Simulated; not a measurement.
# FeO2H2, PBE0: a self-consistent calculation at fixed positions

Program: an electronic-structure code (development build), plane waves with its own PAW datasets. The cell is a known structure type with other elements put in, then strained and with its atoms displaced. It was generated, and needn't be a real material.

## Input

Lengths are in Å, energies in eV and positions fractional. Keys for the starting density, mixing and convergence are left out.

```yaml
crystal:
  lattice:
    - [1.589689, 2.720922, 0.086147]
    - [-1.618003, 2.737269, -0.005297]
    - [0.126052, 0.064344, 4.316785]
  atoms:
    - { symbol: Fe, position: [0.005967, 0.996701, 0.990549], spin: 4.0 }
    - { symbol: O, position: [0.356796, 0.316141, 0.219537] }
    - { symbol: O, position: [0.662006, 0.6566, 0.779897] }
    - { symbol: H, position: [0.336159, 0.341403, 0.438707] }
    - { symbol: H, position: [0.650449, 0.676563, 0.559958] }
kpoints:
  mp_grid: { grid: [4, 4, 3], shift: [0, 0, 0] }
magnetization:
  spin_polarized: true
scf:
  occupations: { method: methfessel_paxton, width: 0.0273 }
hamiltonian:
  pseudopotentials: { kind: paw }
  xc: pbe0
basis:
  ecutwfc: 420
```

## Result

The hybrid ran on the mesh above. Its free energy and density were then corrected to a 7×6×4 mesh, by adding the change that a PBE run showed between the two meshes.

- Free energy: -5646.5419 eV per cell, -1129.3084 eV per atom (its zero depends on the PAW datasets)
- Valence electrons: 30
- k-points at the start of the run: 26
- Spin: collinear
- Total spin moment of the cell: about 4.0 μB

Electrons near each atom are the smooth valence density's integral over a sphere (radii in Å: Fe 1.40, O 0.95, H 0.66). The spheres may overlap, only waves up to 11 Å⁻¹ are summed, and the values aren't ionic charges. The spin moments are the program's own, from other spheres that don't overlap.

| Atom | Electrons | Spin moment, μB |
|---|---|---|
| Fe 1 | 15.78 | 3.40 |
| O 2 | 5.97 | 0.05 |
| O 3 | 5.98 | 0.05 |
| H 4 | 1.12 | 0.00 |
| H 5 | 1.10 | 0.00 |

Long-wave Fourier components of the smooth valence density, as its integral over the cell times exp(-iG·r), in electrons:

| h k l | d, Å | Re | Im |
|---|---|---|---|
| 0 0 1 | 4.310 | 13.9 | 0.77 |
| 0 1 0 | 2.777 | 6.34 | -0.10 |
| 1 0 0 | 2.749 | 5.48 | -0.14 |
| 1 1 0 | 2.728 | 6.65 | -0.27 |
| 1 0 1 | 2.389 | 3.08 | 0.62 |
| 0 1 -1 | 2.372 | 16.2 | 0.08 |
| 1 1 1 | 2.337 | 16.2 | 0.58 |
| 0 1 1 | 2.298 | 2.70 | 0.17 |
| 1 1 -1 | 2.274 | 2.56 | -0.90 |
| 1 0 -1 | 2.252 | 15.0 | -1.20 |
| 0 0 2 | 2.155 | 2.99 | 1.04 |
| 1 0 2 | 1.752 | 8.61 | 0.53 |
| 0 1 -2 | 1.732 | 10.4 | -0.37 |
| 1 1 2 | 1.716 | 10.1 | 0.84 |

This state isn't known to be the ground state. A hybrid can settle in a wrong state on a partly filled d or f shell, so these values are doubtful.
